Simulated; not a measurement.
# PdRe3, a composed functional: a self-consistent calculation at fixed positions

Program: an electronic-structure code (development build), plane waves with its own PAW datasets. The cell is a known structure type with other elements put in, at an estimated volume. It was generated, and needn't be a real material.

## Input

Lengths are in Å, energies in eV and positions fractional. Keys for the starting density, mixing and convergence are left out.

```yaml
crystal:
  lattice:
    - [3.81861638, 0.0, 0.0]
    - [0.0, 3.81861638, 0.0]
    - [0.0, 0.0, 3.81861638]
  atoms:
    - { symbol: Pd, position: [0.0, 0.0, 0.0] }
    - { symbol: Re, position: [0.0, 0.5, 0.5] }
    - { symbol: Re, position: [0.5, 0.0, 0.5] }
    - { symbol: Re, position: [0.5, 0.5, 0.0] }
kpoints:
  mp_grid: { grid: [5, 5, 5], shift: [0.0, 0.0, 0.0] }
magnetization:
  spin_polarized: false
scf:
  occupations: { method: fermi_dirac }
  lower_state_search: "off"
hamiltonian:
  pseudopotentials: { kind: paw }
  xc: { exchange: { slater: 0.45, rpbe: 0.55 }, correlation: lda }
basis:
  ecutwfc: 420
```

## Result

- Free energy: -39364.3267 eV per cell, -9841.0817 eV per atom (its zero depends on the PAW datasets)
- Energy extrapolated to zero smearing: -39364.2630 eV per cell
- Valence electrons: 63
- k-points at the start of the run: 10
- Spin: not polarised

Electrons near each atom are the smooth valence density's integral over a sphere (radii in Å: Pd 1.40, Re 1.40). The spheres may overlap, only waves up to 11 Å⁻¹ are summed, and the values aren't ionic charges.

| Atom | Electrons |
|---|---|
| Pd 1 | 17.95 |
| Re 2 | 14.03 |
| Re 3 | 14.03 |
| Re 4 | 14.03 |

Long-wave Fourier components of the smooth valence density, as its integral over the cell times exp(-iG·r), in electrons:

| h k l | d, Å | Re | Im |
|---|---|---|---|
| 0 0 1 | 3.819 | 3.37 | 0.00 |
| 0 1 0 | 3.819 | 3.37 | 0.00 |
| 1 0 0 | 3.819 | 3.37 | 0.00 |
| 0 1 1 | 2.700 | 3.34 | 0.00 |
| 0 1 -1 | 2.700 | 3.34 | 0.00 |
| 1 0 1 | 2.700 | 3.34 | 0.00 |
| 1 0 -1 | 2.700 | 3.34 | 0.00 |
| 1 1 0 | 2.700 | 3.34 | 0.00 |
| 1 -1 0 | 2.700 | 3.34 | 0.00 |
| 1 1 1 | 2.205 | 24.6 | 0.00 |
| 1 1 -1 | 2.205 | 24.6 | 0.00 |
| 1 -1 1 | 2.205 | 24.6 | 0.00 |
| 1 -1 -1 | 2.205 | 24.6 | 0.00 |
| 0 0 2 | 1.909 | 19.2 | 0.00 |

This state isn't known to be the ground state.
